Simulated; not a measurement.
# Ho2Ga4, PBE: a self-consistent calculation at fixed positions

Program: an electronic-structure code (development build), plane waves with its own PAW datasets. The cell matches entry 1522686 of the Crystallography Open Database, at 1.016 times its volume per atom.

## Input

Lengths are in Å, energies in eV and positions fractional. Keys for the starting density, mixing and convergence are left out.

```yaml
crystal:
  lattice:
    - [4.21694249, 0.0, 4.05912128]
    - [-2.10847124, 3.65198277, 0.0]
    - [4.21694249, 0.0, -4.05912128]
  atoms:
    - { symbol: Ho, position: [0.0, 0.0, 0.0], spin: 4.0 }
    - { symbol: Ho, position: [0.5, 0.0, 0.5], spin: 4.0 }
    - { symbol: Ga, position: [0.41665, 0.6667, 0.91665] }
    - { symbol: Ga, position: [0.91665, 0.6667, 0.41665] }
    - { symbol: Ga, position: [0.0833, 0.3333, 0.5833] }
    - { symbol: Ga, position: [0.5833, 0.3333, 0.0833] }
kpoints:
  mp_grid: { grid: [4, 5, 4], shift: [0.5, 0.5, 0.5] }
magnetization:
  spin_polarized: true
scf:
  occupations: { method: gaussian, width: 0.05 }
hamiltonian:
  pseudopotentials: { kind: paw }
  xc: pbe
basis:
  ecutwfc: 420
```

## Result

- Free energy: -37774.1195 eV per cell, -6295.6866 eV per atom (its zero depends on the PAW datasets)
- Energy extrapolated to zero smearing: -37774.1107 eV per cell
- Valence electrons: 94
- k-points at the start of the run: 40 (the crystal's symmetry wasn't imposed)
- Spin: collinear
- Total spin moment of the cell: about 7.3 μB

Electrons near each atom are the smooth valence density's integral over a sphere (radii in Å: Ho 1.40, Ga 1.40). The spheres may overlap, only waves up to 11 Å⁻¹ are summed, and the values aren't ionic charges. The spin moments are the program's own, from other spheres that don't overlap.

| Atom | Electrons | Spin moment, μB |
|---|---|---|
| Ho 1 | 18.91 | 3.60 |
| Ho 2 | 18.91 | 3.60 |
| Ga 3 | 12.28 | 0.00 |
| Ga 4 | 12.28 | 0.00 |
| Ga 5 | 12.28 | 0.00 |
| Ga 6 | 12.28 | 0.00 |

Long-wave Fourier components of the smooth valence density, as its integral over the cell times exp(-iG·r), in electrons:

| h k l | d, Å | Re | Im |
|---|---|---|---|
| 1 0 -1 | 4.059 | -9.79 | 0.00 |
| 0 1 0 | 3.652 | 10.2 | 0.00 |
| 1 0 1 | 3.652 | 10.2 | -0.01 |
| 1 -1 1 | 3.652 | 10.2 | -0.01 |
| 1 1 -1 | 2.715 | 42.2 | 0.00 |
| 1 -1 -1 | 2.715 | 42.2 | 0.00 |
| 0 0 2 | 2.715 | 42.2 | 0.01 |
| 2 0 0 | 2.715 | 42.2 | 0.01 |
| 0 1 -2 | 2.715 | 42.2 | -0.01 |
| 2 -1 0 | 2.715 | 42.2 | 0.01 |
| 1 1 1 | 2.108 | 48.6 | 0.01 |
| 1 -2 1 | 2.108 | 48.6 | 0.01 |
| 2 -1 2 | 2.108 | 48.6 | 0.02 |
| 2 0 -2 | 2.030 | 47.0 | 0.00 |

This state isn't known to be the ground state. An open f shell has many self-consistent states, and a run often ends in a higher one.
